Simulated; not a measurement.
# S2B2Ba, B3LYP: a self-consistent calculation at fixed positions

Program: an electronic-structure code (development build), plane waves with its own PAW datasets. The cell is a known structure type with other elements put in, at an estimated volume. It was generated, and needn't be a real material.

## Input

Lengths are in Å, energies in eV and positions fractional. Keys for the starting density, mixing and convergence are left out.

```yaml
crystal:
  lattice:
    - [0.0, 4.101992, 0.0]
    - [4.101992, 0.0, 0.0]
    - [2.050996, 2.050996, -5.945543]
  atoms:
    - { symbol: S, position: [0.75, 0.25, 0.5] }
    - { symbol: S, position: [0.25, 0.75, 0.5] }
    - { symbol: B, position: [0.375, 0.375, 0.25] }
    - { symbol: B, position: [0.625, 0.625, 0.75] }
    - { symbol: Ba, position: [0.0, 0.0, 0.0] }
kpoints:
  mp_grid: { grid: [3, 3, 2], shift: [0, 0, 0] }
magnetization:
  spin_polarized: false
scf:
  occupations: { method: gaussian, width: 0.017 }
hamiltonian:
  pseudopotentials: { kind: paw }
  xc: b3lyp
basis:
  ecutwfc: 420
```

## Result

The hybrid ran on the mesh above. Its free energy and density were then corrected to a 5×5×3 mesh, by adding the change that a BLYP run showed between the two meshes.

- Free energy: -8087.5820 eV per cell, -1617.5164 eV per atom (its zero depends on the PAW datasets)
- Valence electrons: 28
- k-points at the start of the run: 8
- Spin: not polarised

Electrons near each atom are the smooth valence density's integral over a sphere (radii in Å: S 1.32, B 1.15, Ba 1.40). The spheres may overlap, only waves up to 11 Å⁻¹ are summed, and the values aren't ionic charges.

| Atom | Electrons |
|---|---|
| S 1 | 5.17 |
| S 2 | 5.17 |
| B 3 | 2.18 |
| B 4 | 2.18 |
| Ba 5 | 7.32 |

Long-wave Fourier components of the smooth valence density, as its integral over the cell times exp(-iG·r), in electrons:

| h k l | d, Å | Re | Im |
|---|---|---|---|
| 0 0 1 | 5.946 | -2.57 | 0.00 |
| 0 1 0 | 3.878 | 2.31 | 0.00 |
| 0 1 1 | 3.878 | 2.31 | 0.00 |
| 1 0 0 | 3.878 | 2.31 | 0.00 |
| 1 0 1 | 3.878 | 2.31 | 0.00 |
| 0 0 2 | 2.973 | 5.92 | 0.00 |
| 1 1 1 | 2.901 | 0.69 | 0.00 |
| 1 -1 0 | 2.901 | 0.67 | 0.00 |
| 0 1 2 | 2.850 | 4.56 | 0.00 |
| 0 1 -1 | 2.850 | 4.55 | 0.00 |
| 1 0 2 | 2.850 | 4.56 | 0.00 |
| 1 0 -1 | 2.850 | 4.55 | 0.00 |
| 1 1 0 | 2.607 | 6.71 | 0.00 |
| 1 1 2 | 2.607 | 6.69 | 0.00 |

This state isn't known to be the ground state.
